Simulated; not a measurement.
# Mn2ClBr5Cs2, PBE: a self-consistent calculation at fixed positions

Program: an electronic-structure code (development build), plane waves with its own PAW datasets. The cell is a crystal's, with a point defect. It was generated, and needn't be a real material.

## Input

Lengths are in Å, energies in eV and positions fractional. Keys for the starting density, mixing and convergence are left out.

```yaml
crystal:
  lattice:
    - [3.672005, 6.503371, 0.02909]
    - [-3.676935, 6.506217, 0.055586]
    - [-0.022673, 0.041835, 6.363261]
  atoms:
    - { symbol: Mn, position: [0.9862, 0.001427, 0.01316] }
    - { symbol: Mn, position: [0.000153, 0.003215, 0.489865] }
    - { symbol: Cl, position: [0.152224, 0.160208, 0.252586] }
    - { symbol: Br, position: [0.828707, 0.306049, 0.738348] }
    - { symbol: Br, position: [0.695804, 0.140219, 0.25026] }
    - { symbol: Br, position: [0.8434, 0.855518, 0.754377] }
    - { symbol: Br, position: [0.146339, 0.691173, 0.264823] }
    - { symbol: Br, position: [0.30189, 0.847006, 0.74736] }
    - { symbol: Cs, position: [0.325417, 0.341569, 0.762777] }
    - { symbol: Cs, position: [0.683878, 0.679479, 0.258883] }
kpoints:
  mp_grid: { grid: [3, 3, 3], shift: [0.5, 0.0, 0.0] }
magnetization:
  spin_polarized: false
scf:
  occupations: { method: cold, width: 0.1558 }
  lower_state_search: "off"
hamiltonian:
  pseudopotentials: { kind: paw }
  xc: pbe
total_charge: -1
basis:
  ecutwfc: 420
```

## Result

- Free energy: -34136.3195 eV per cell, -3413.6319 eV per atom (its zero depends on the PAW datasets)
- Energy extrapolated to zero smearing: -34136.3430 eV per cell
- Valence electrons: 91
- k-points at the start of the run: 14
- Spin: not polarised

Electrons near each atom are the smooth valence density's integral over a sphere (radii in Å: Mn 1.40, Cl 1.28, Br 1.40, Cs 1.40). The spheres may overlap, only waves up to 11 Å⁻¹ are summed, and the values aren't ionic charges.

| Atom | Electrons |
|---|---|
| Mn 1 | 14.45 |
| Mn 2 | 14.51 |
| Cl 3 | 6.23 |
| Br 4 | 6.16 |
| Br 5 | 6.23 |
| Br 6 | 6.17 |
| Br 7 | 6.19 |
| Br 8 | 6.15 |
| Cs 9 | 6.70 |
| Cs 10 | 6.70 |

Long-wave Fourier components of the smooth valence density, as its integral over the cell times exp(-iG·r), in electrons:

| h k l | d, Å | Re | Im |
|---|---|---|---|
| 1 1 0 | 6.504 | 28.8 | 2.32 |
| 0 1 0 | 6.400 | 30.5 | -0.27 |
| 1 0 0 | 6.396 | 30.7 | 1.67 |
| 0 0 1 | 6.363 | -0.87 | -2.26 |
| 1 1 1 | 4.578 | -2.87 | 2.56 |
| 0 1 1 | 4.541 | 2.42 | -3.00 |
| 1 1 -1 | 4.519 | 1.64 | 1.45 |
| 1 0 1 | 4.511 | 1.85 | -2.31 |
| 1 0 -1 | 4.511 | -2.89 | 3.80 |
| 0 1 -1 | 4.484 | -2.06 | 2.08 |
| 1 2 0 | 3.736 | 23.6 | -0.51 |
| 2 1 0 | 3.733 | 23.2 | 1.57 |
| 1 -1 0 | 3.674 | 24.6 | 1.87 |
| 2 2 0 | 3.252 | 9.58 | 1.95 |

This state isn't known to be the ground state.
